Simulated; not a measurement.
# Fe2P2O7, r2SCAN: a self-consistent calculation at fixed positions

Program: an electronic-structure code (development build), plane waves with its own PAW datasets. The cell matches entry 2300034 of the Crystallography Open Database, at 1.004 times its volume per atom.

## Input

Lengths are in Å, energies in eV and positions fractional. Keys for the starting density, mixing and convergence are left out.

```yaml
crystal:
  lattice:
    - [3.14254851, 4.22561268, 0.0]
    - [3.51005927, -4.22561268, 0.0]
    - [1.07376074, 0.08050627, -4.3708224]
  atoms:
    - { symbol: Fe, position: [0.3197, 0.6995, 0.517] }
    - { symbol: Fe, position: [0.6803, 0.3005, 0.483] }
    - { symbol: P, position: [0.7878, 0.789, 0.9101] }
    - { symbol: P, position: [0.2122, 0.211, 0.0899] }
    - { symbol: O, position: [0.0, 0.0, 0.0] }
    - { symbol: O, position: [0.3795, 0.3701, 0.7852] }
    - { symbol: O, position: [0.6205, 0.6299, 0.2148] }
    - { symbol: O, position: [0.9379, 0.6405, 0.7259] }
    - { symbol: O, position: [0.0621, 0.3595, 0.2741] }
    - { symbol: O, position: [0.6272, 0.9218, 0.7218] }
    - { symbol: O, position: [0.3728, 0.0782, 0.2782] }
kpoints:
  mp_grid: { grid: [4, 4, 4], shift: [0.5, 0.5, 0.0] }
magnetization:
  spin_polarized: false
scf:
  occupations: { method: fermi_dirac }
  lower_state_search: "off"
hamiltonian:
  pseudopotentials: { kind: paw }
  xc: r2scan
basis:
  ecutwfc: 500
```

## Result

- Free energy: -14470.1216 eV per cell, -1315.4656 eV per atom (its zero depends on the PAW datasets)
- Energy extrapolated to zero smearing: -14470.1194 eV per cell
- Valence electrons: 84
- k-points at the start of the run: 32
- Spin: not polarised

Electrons near each atom are the smooth valence density's integral over a sphere (radii in Å: Fe 1.40, P 1.39, O 0.95). The spheres may overlap, only waves up to 11 Å⁻¹ are summed, and the values aren't ionic charges.

| Atom | Electrons |
|---|---|
| Fe 1 | 15.36 |
| Fe 2 | 15.36 |
| P 3 | 9.92 |
| P 4 | 9.92 |
| O 5 | 6.15 |
| O 6 | 5.94 |
| O 7 | 5.94 |
| O 8 | 5.95 |
| O 9 | 5.95 |
| O 10 | 5.93 |
| O 11 | 5.93 |

Long-wave Fourier components of the smooth valence density, as its integral over the cell times exp(-iG·r), in electrons:

| h k l | d, Å | Re | Im |
|---|---|---|---|
| 0 1 0 | 5.248 | -6.51 | 0.00 |
| 1 0 0 | 5.017 | -10.3 | 0.00 |
| 0 0 1 | 4.371 | -17.7 | 0.00 |
| 1 -1 0 | 4.225 | -4.22 | 0.00 |
| 0 1 1 | 3.709 | 1.42 | 0.00 |
| 1 0 1 | 3.673 | 10.6 | 0.00 |
| 1 1 0 | 3.227 | 7.66 | 0.00 |
| 0 1 -1 | 3.092 | 19.1 | 0.00 |
| 1 -1 1 | 3.066 | 25.3 | 0.00 |
| 1 0 -1 | 3.015 | 16.1 | 0.00 |
| 1 -1 -1 | 3.010 | 27.2 | 0.00 |
| 1 1 1 | 2.955 | -33.3 | 0.00 |
| 1 -2 0 | 2.627 | 15.0 | 0.00 |
| 0 2 0 | 2.624 | -12.4 | 0.00 |

This state isn't known to be the ground state.
